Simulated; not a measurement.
# SnLuAu, a composed functional: a self-consistent calculation at fixed positions

Program: an electronic-structure code (development build), plane waves with its own PAW datasets. The cell is a slab in vacuum. It was generated, and needn't be a real material.

## Input

Lengths are in Å, energies in eV and positions fractional. Keys for the starting density, mixing and convergence are left out.

```yaml
crystal:
  lattice:
    - [4.694383, 0.0, 0.0]
    - [2.344671, -4.062999, 0.0]
    - [0.0, 0.0, 18.89077509]
  atoms:
    - { symbol: Sn, position: [0.094047, 0.080982, 0.44995507] }
    - { symbol: Lu, position: [0.745956, 0.752161, 0.55004493] }
    - { symbol: Au, position: [0.418953, 0.433036, 0.50493645] }
kpoints:
  mp_grid: { grid: [5, 5, 1], shift: [0.5, 0.0, 0.0] }
magnetization:
  spin_polarized: false
scf:
  occupations: { method: fermi_dirac }
  lower_state_search: "off"
hamiltonian:
  pseudopotentials: { kind: paw }
  xc:
    exchange: { pbe: { weight: 1.0, kappa: 0.465, mu: 0.2033 } }
    correlation: pbe
efield:
  axis: 3
  dipole_correction: true
basis:
  ecutwfc: 420
```

## Result

- Free energy: -33803.1878 eV per cell, -11267.7293 eV per atom (its zero depends on the PAW datasets)
- Energy extrapolated to zero smearing: -33803.1533 eV per cell
- Valence electrons: 58
- k-points at the start of the run: 13
- Spin: not polarised

Electrons near each atom are the smooth valence density's integral over a sphere (radii in Å: Sn 1.40, Lu 1.40, Au 1.40). The spheres may overlap, only waves up to 11 Å⁻¹ are summed, and the values aren't ionic charges.

| Atom | Electrons |
|---|---|
| Sn 1 | 12.16 |
| Lu 2 | 22.79 |
| Au 3 | 17.92 |

Long-wave Fourier components of the smooth valence density, as its integral over the cell times exp(-iG·r), in electrons:

| h k l | d, Å | Re | Im |
|---|---|---|---|
| 0 0 1 | 18.891 | -55.3 | 3.90 |
| 0 0 2 | 9.445 | 47.9 | -7.35 |
| 0 0 3 | 6.297 | -37.3 | 9.97 |
| 0 0 4 | 4.723 | 25.3 | -11.5 |
| 1 0 0 | 4.066 | -4.80 | 6.98 |
| 1 1 0 | 4.064 | -6.41 | 2.40 |
| 0 1 0 | 4.063 | -4.17 | 8.83 |
| 1 0 1 | 3.975 | -2.33 | -9.42 |
| 1 0 -1 | 3.975 | 12.5 | -3.24 |
| 1 1 1 | 3.973 | 2.69 | -9.87 |
| 1 1 -1 | 3.973 | 8.74 | 4.26 |
| 0 1 1 | 3.972 | -2.72 | -11.1 |
| 0 1 -1 | 3.972 | 11.8 | -5.11 |
| 0 0 5 | 3.778 | -13.8 | 12.0 |

This state isn't known to be the ground state.
